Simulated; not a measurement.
# Sn2F2Br2, a composed functional: a self-consistent calculation at fixed positions

Program: an electronic-structure code (development build), plane waves with its own PAW datasets. The cell is a known structure type with other elements put in, then strained and with its atoms displaced. It was generated, and needn't be a real material.

## Input

Lengths are in Å, energies in eV and positions fractional. Keys for the starting density, mixing and convergence are left out.

```yaml
crystal:
  lattice:
    - [4.042513, 0.019445, 0.013913]
    - [0.019445, 4.105598, 0.088693]
    - [0.025264, 0.161048, 7.66209]
  atoms:
    - { symbol: Sn, position: [0.996636, 0.488944, 0.182385] }
    - { symbol: Sn, position: [0.486085, 0.99837, 0.825969] }
    - { symbol: F, position: [0.967321, 0.999868, 0.004016] }
    - { symbol: F, position: [0.51403, 0.515744, 0.013304] }
    - { symbol: Br, position: [0.019629, 0.467236, 0.639327] }
    - { symbol: Br, position: [0.534452, 0.989029, 0.344818] }
kpoints:
  mp_grid: { grid: [5, 5, 3], shift: [0.0, 0.0, 0.5] }
magnetization:
  spin_polarized: false
scf:
  occupations: { method: fermi_dirac, width: 0.0157 }
  lower_state_search: "off"
hamiltonian:
  pseudopotentials: { kind: paw }
  xc: { exchange: { slater: 0.15, rpw86: 0.85 }, correlation: lyp }
basis:
  ecutwfc: 420
```

## Result

- Free energy: -19277.5305 eV per cell, -3212.9218 eV per atom (its zero depends on the PAW datasets)
- Energy extrapolated to zero smearing: -19277.5305 eV per cell
- Valence electrons: 56
- k-points at the start of the run: 38
- Spin: not polarised

Electrons near each atom are the smooth valence density's integral over a sphere (radii in Å: Sn 1.40, F 0.96, Br 1.40). The spheres may overlap, only waves up to 11 Å⁻¹ are summed, and the values aren't ionic charges.

| Atom | Electrons |
|---|---|
| Sn 1 | 11.95 |
| Sn 2 | 11.91 |
| F 3 | 6.69 |
| F 4 | 6.70 |
| Br 5 | 6.06 |
| Br 6 | 6.09 |

Long-wave Fourier components of the smooth valence density, as its integral over the cell times exp(-iG·r), in electrons:

| h k l | d, Å | Re | Im |
|---|---|---|---|
| 0 0 1 | 7.657 | 16.9 | -1.41 |
| 0 1 0 | 4.103 | 0.14 | -0.58 |
| 1 0 0 | 4.042 | 0.00 | 1.53 |
| 0 0 2 | 3.828 | -2.25 | -0.93 |
| 0 1 1 | 3.682 | 0.97 | 11.7 |
| 1 0 1 | 3.584 | 1.17 | -8.92 |
| 1 0 -1 | 3.565 | -2.80 | 11.5 |
| 0 1 -1 | 3.554 | 0.53 | -10.1 |
| 1 1 0 | 2.893 | -10.4 | -1.18 |
| 1 -1 0 | 2.866 | -9.96 | 2.55 |
| 0 1 2 | 2.860 | -0.85 | 18.6 |
| 1 0 2 | 2.789 | -0.25 | -14.2 |
| 1 0 -2 | 2.771 | -0.20 | 17.5 |
| 0 1 -2 | 2.741 | 1.24 | -15.9 |

This state isn't known to be the ground state.
